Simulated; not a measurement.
# HCoAg2S4, a composed functional: a self-consistent calculation at fixed positions

Program: an electronic-structure code (development build), plane waves with its own PAW datasets. The cell is a crystal's, with a point defect. It was generated, and needn't be a real material.

## Input

Lengths are in Å, energies in eV and positions fractional. Keys for the starting density, mixing and convergence are left out.

```yaml
crystal:
  lattice:
    - [-0.000119, 5.566071, -0.000146]
    - [5.565715, -0.000119, 2.9e-05]
    - [2.78277, 2.783119, -5.436496]
  atoms:
    - { symbol: H, position: [0.487118, 0.513215, 0.99985] }
    - { symbol: Co, position: [0.998821, 0.007483, 0.983727] }
    - { symbol: Ag, position: [0.255966, 0.745066, 0.504848] }
    - { symbol: Ag, position: [0.746602, 0.238264, 0.502292] }
    - { symbol: S, position: [0.098496, 0.689734, 0.211682] }
    - { symbol: S, position: [0.304256, 0.303491, 0.792142] }
    - { symbol: S, position: [0.698511, 0.102721, 0.188701] }
    - { symbol: S, position: [0.906497, 0.88566, 0.780508] }
kpoints:
  mp_grid: { grid: [4, 4, 4], shift: [0.0, 0.0, 0.5] }
magnetization:
  spin_polarized: false
scf:
  occupations: { method: fermi_dirac }
  lower_state_search: "off"
hamiltonian:
  pseudopotentials: { kind: paw }
  xc: { exchange: r2scan, correlation: pbe }
total_charge: 1
basis:
  ecutwfc: 500
```

## Result

- Free energy: -23979.9994 eV per cell, -2997.4999 eV per atom (its zero depends on the PAW datasets)
- Energy extrapolated to zero smearing: -23979.9221 eV per cell
- Valence electrons: 79
- k-points at the start of the run: 32
- Spin: not polarised

Electrons near each atom are the smooth valence density's integral over a sphere (radii in Å: H 0.66, Co 1.39, Ag 1.40, S 1.32). The spheres may overlap, only waves up to 11 Å⁻¹ are summed, and the values aren't ionic charges.

| Atom | Electrons |
|---|---|
| H 1 | 0.35 |
| Co 2 | 18.14 |
| Ag 3 | 17.92 |
| Ag 4 | 17.86 |
| S 5 | 5.26 |
| S 6 | 5.48 |
| S 7 | 5.46 |
| S 8 | 5.40 |

Long-wave Fourier components of the smooth valence density, as its integral over the cell times exp(-iG·r), in electrons:

| h k l | d, Å | Re | Im |
|---|---|---|---|
| 0 0 1 | 5.436 | -12.0 | 2.51 |
| 1 0 1 | 4.955 | 18.9 | 1.85 |
| 1 0 0 | 4.955 | 17.6 | -0.03 |
| 0 1 0 | 4.954 | 18.5 | -0.41 |
| 0 1 1 | 4.954 | 17.0 | 0.50 |
| 1 -1 0 | 3.936 | -13.6 | 2.26 |
| 1 1 1 | 3.936 | -13.7 | -0.08 |
| 1 -1 1 | 3.188 | 39.6 | 9.97 |
| 1 1 2 | 3.188 | 40.6 | -8.01 |
| 1 -1 -1 | 3.188 | 39.1 | -11.2 |
| 1 1 0 | 3.188 | 39.7 | 10.5 |
| 1 0 2 | 3.037 | 9.69 | 2.99 |
| 0 1 -1 | 3.037 | 10.6 | -2.29 |
| 0 1 2 | 3.037 | 11.7 | 0.81 |

This state isn't known to be the ground state.
